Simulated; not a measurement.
# Pt4Hg2Br4, r2SCAN: a self-consistent calculation at fixed positions

Program: an electronic-structure code (development build), plane waves with its own PAW datasets. The cell is a known structure type with other elements put in, at an estimated volume, with no exact symmetry. It was generated, and needn't be a real material.

## Input

Lengths are in Å, energies in eV and positions fractional. Keys for the starting density, mixing and convergence are left out.

```yaml
crystal:
  lattice:
    - [4.13256058, 0.01287141, -0.02517754]
    - [0.02550778, 8.09918227, -0.01009164]
    - [-2.02121351, -0.01410212, 6.36166631]
  atoms:
    - { symbol: Pt, position: [0.568891, 0.142051, 0.361356] }
    - { symbol: Pt, position: [0.337991, 0.642865, 0.061928] }
    - { symbol: Pt, position: [0.384603, 0.851621, 0.571341] }
    - { symbol: Pt, position: [0.592584, 0.339015, 0.899796] }
    - { symbol: Hg, position: [0.970521, 0.970642, 0.002221] }
    - { symbol: Hg, position: [0.997776, 0.490709, 0.515576] }
    - { symbol: Br, position: [0.204924, 0.396385, 0.258651] }
    - { symbol: Br, position: [0.805743, 0.835702, 0.271643] }
    - { symbol: Br, position: [0.85313, 0.628233, 0.817268] }
    - { symbol: Br, position: [0.180346, 0.126395, 0.75615] }
kpoints:
  mp_grid: { grid: [5, 3, 3], shift: [0.5, 0.0, 0.0] }
magnetization:
  spin_polarized: false
scf:
  occupations: { method: fermi_dirac, width: 0.0123 }
  lower_state_search: "off"
hamiltonian:
  pseudopotentials: { kind: paw }
  xc: r2scan
total_charge: -2
basis:
  ecutwfc: 500
```

## Result

- Free energy: -88939.1460 eV per cell, -8893.9146 eV per atom (its zero depends on the PAW datasets)
- Energy extrapolated to zero smearing: -88939.1445 eV per cell
- Valence electrons: 142
- k-points at the start of the run: 23
- Spin: not polarised

Electrons near each atom are the smooth valence density's integral over a sphere (radii in Å: Pt 1.40, Hg 1.40, Br 1.40). The spheres may overlap, only waves up to 11 Å⁻¹ are summed, and the values aren't ionic charges.

| Atom | Electrons |
|---|---|
| Pt 1 | 16.94 |
| Pt 2 | 17.39 |
| Pt 3 | 16.96 |
| Pt 4 | 17.03 |
| Hg 5 | 18.83 |
| Hg 6 | 18.87 |
| Br 7 | 6.53 |
| Br 8 | 6.42 |
| Br 9 | 6.68 |
| Br 10 | 6.37 |

Long-wave Fourier components of the smooth valence density, as its integral over the cell times exp(-iG·r), in electrons:

| h k l | d, Å | Re | Im |
|---|---|---|---|
| 0 1 0 | 8.099 | -0.74 | 3.18 |
| 0 0 1 | 6.349 | 4.52 | -0.85 |
| 0 1 -1 | 5.003 | 2.91 | 6.67 |
| 0 1 1 | 4.991 | 1.72 | -2.38 |
| 0 2 0 | 4.050 | 12.2 | 5.32 |
| 1 0 0 | 3.931 | -4.01 | -4.97 |
| 1 0 -1 | 3.929 | 1.87 | -0.50 |
| 1 1 -1 | 3.544 | 26.7 | 10.5 |
| 1 1 0 | 3.544 | 11.0 | 11.6 |
| 1 -1 0 | 3.529 | -19.2 | -3.79 |
| 1 -1 -1 | 3.525 | 27.2 | -2.61 |
| 0 2 -1 | 3.418 | 9.80 | -3.74 |
| 0 2 1 | 3.410 | -15.0 | -3.70 |
| 0 0 2 | 3.175 | 31.6 | 6.01 |

This state isn't known to be the ground state.
